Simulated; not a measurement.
# Eu4Bi8, PBE: a self-consistent calculation at fixed positions

Program: an electronic-structure code (development build), plane waves with its own PAW datasets. The cell is a known structure type with other elements put in, then strained and with its atoms displaced. It was generated, and needn't be a real material.

## Input

Lengths are in Å, energies in eV and positions fractional. Keys for the starting density, mixing and convergence are left out.

```yaml
crystal:
  lattice:
    - [7.959809, 0.029378, -0.103479]
    - [0.017875, 4.885186, 0.049341]
    - [-0.119352, 0.093535, 9.074977]
  atoms:
    - { symbol: Eu, position: [0.259314, 0.243502, 0.380233] }
    - { symbol: Eu, position: [0.232324, 0.829879, 0.872372] }
    - { symbol: Eu, position: [0.770221, 0.263649, 0.090576] }
    - { symbol: Eu, position: [0.750373, 0.773989, 0.619366] }
    - { symbol: Bi, position: [0.03715, 0.206946, 0.69844] }
    - { symbol: Bi, position: [0.481188, 0.757964, 0.165798] }
    - { symbol: Bi, position: [0.535661, 0.210773, 0.835578] }
    - { symbol: Bi, position: [0.975961, 0.738918, 0.336388] }
    - { symbol: Bi, position: [0.155614, 0.250546, 0.105399] }
    - { symbol: Bi, position: [0.384996, 0.771629, 0.575082] }
    - { symbol: Bi, position: [0.652439, 0.305911, 0.436243] }
    - { symbol: Bi, position: [0.831706, 0.760426, 0.933802] }
kpoints:
  mp_grid: { grid: [3, 4, 2], shift: [0.5, 0.0, 0.5] }
magnetization:
  spin_polarized: false
scf:
  occupations: { method: fermi_dirac }
  lower_state_search: "off"
hamiltonian:
  pseudopotentials: { kind: paw }
  xc: pbe
basis:
  ecutwfc: 420
```

## Result

- Free energy: -134213.9462 eV per cell, -11184.4955 eV per atom (its zero depends on the PAW datasets)
- Energy extrapolated to zero smearing: -134212.4076 eV per cell
- Valence electrons: 188
- k-points at the start of the run: 12
- Spin: not polarised

Electrons near each atom are the smooth valence density's integral over a sphere (radii in Å: Eu 1.40, Bi 1.40). The spheres may overlap, only waves up to 11 Å⁻¹ are summed, and the values aren't ionic charges.

| Atom | Electrons |
|---|---|
| Eu 1 | 14.96 |
| Eu 2 | 14.91 |
| Eu 3 | 14.95 |
| Eu 4 | 14.94 |
| Bi 5 | 12.91 |
| Bi 6 | 12.81 |
| Bi 7 | 12.90 |
| Bi 8 | 12.83 |
| Bi 9 | 13.06 |
| Bi 10 | 12.99 |
| Bi 11 | 12.93 |
| Bi 12 | 13.06 |

Long-wave Fourier components of the smooth valence density, as its integral over the cell times exp(-iG·r), in electrons:

| h k l | d, Å | Re | Im |
|---|---|---|---|
| 0 0 1 | 9.071 | 2.21 | 1.99 |
| 1 0 0 | 7.958 | -0.99 | 3.00 |
| 1 0 -1 | 6.061 | 10.6 | 3.72 |
| 1 0 1 | 5.906 | 2.54 | 1.08 |
| 0 1 0 | 4.884 | 11.8 | -0.47 |
| 0 0 2 | 4.536 | 6.34 | 0.77 |
| 0 1 1 | 4.338 | -8.63 | 9.52 |
| 0 1 -1 | 4.264 | 19.2 | -17.2 |
| 1 1 0 | 4.177 | -4.13 | -11.6 |
| 1 -1 0 | 4.148 | 5.71 | -6.66 |
| 1 0 -2 | 3.986 | -20.4 | 9.63 |
| 2 0 0 | 3.979 | -20.2 | -1.97 |
| 1 0 2 | 3.897 | 7.99 | 14.1 |
| 1 -1 -1 | 3.818 | -13.2 | 2.07 |

This state isn't known to be the ground state.
